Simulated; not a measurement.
# BiPNi2Sr, BLYP: a self-consistent calculation at fixed positions

Program: an electronic-structure code (development build), plane waves with its own PAW datasets. The cell is a crystal's, with a point defect. It was generated, and needn't be a real material.

## Input

Lengths are in Å, energies in eV and positions fractional. Keys for the starting density, mixing and convergence are left out.

```yaml
crystal:
  lattice:
    - [-0.003358, 4.322327, -0.007331]
    - [4.326447, -0.003358, -0.025414]
    - [2.190665, 2.167885, -4.979928]
  atoms:
    - { symbol: Bi, position: [0.391373, 0.370424, 0.225929] }
    - { symbol: P, position: [0.591515, 0.617473, 0.780766] }
    - { symbol: Ni, position: [0.754017, 0.263144, 0.490309] }
    - { symbol: Ni, position: [0.262812, 0.722204, 0.495452] }
    - { symbol: Sr, position: [0.988629, 0.990467, 0.018844] }
kpoints:
  mp_grid: { grid: [5, 5, 4], shift: [0.5, 0.5, 0.5] }
magnetization:
  spin_polarized: false
scf:
  occupations: { method: fermi_dirac, width: 0.0572 }
  lower_state_search: "off"
hamiltonian:
  pseudopotentials: { kind: paw }
  xc: blyp
basis:
  ecutwfc: 420
```

## Result

- Free energy: -28437.8022 eV per cell, -5687.5604 eV per atom (its zero depends on the PAW datasets)
- Energy extrapolated to zero smearing: -28437.7850 eV per cell
- Valence electrons: 66
- k-points at the start of the run: 50
- Spin: not polarised

Electrons near each atom are the smooth valence density's integral over a sphere (radii in Å: Bi 1.40, P 1.39, Ni 1.38, Sr 1.40). The spheres may overlap, only waves up to 11 Å⁻¹ are summed, and the values aren't ionic charges.

| Atom | Electrons |
|---|---|
| Bi 1 | 13.47 |
| P 2 | 4.87 |
| Ni 3 | 17.65 |
| Ni 4 | 17.65 |
| Sr 5 | 8.20 |

Long-wave Fourier components of the smooth valence density, as its integral over the cell times exp(-iG·r), in electrons:

| h k l | d, Å | Re | Im |
|---|---|---|---|
| 0 0 1 | 4.963 | -22.8 | -10.3 |
| 0 1 1 | 3.983 | -1.08 | 4.02 |
| 1 0 1 | 3.968 | -2.01 | 4.46 |
| 1 0 0 | 3.958 | -4.96 | -4.35 |
| 0 1 0 | 3.949 | -6.84 | -5.25 |
| 1 -1 0 | 3.060 | -12.6 | 2.01 |
| 1 1 1 | 3.055 | -12.9 | -0.24 |
| 0 1 2 | 2.643 | 4.94 | 3.87 |
| 1 0 2 | 2.632 | 6.78 | 3.83 |
| 1 0 -1 | 2.623 | 7.95 | -3.89 |
| 1 1 2 | 2.614 | 30.8 | -3.53 |
| 0 1 -1 | 2.614 | 12.2 | -3.48 |
| 1 -1 -1 | 2.612 | 31.1 | 2.08 |
| 1 -1 1 | 2.598 | 28.9 | -7.11 |

This state isn't known to be the ground state.
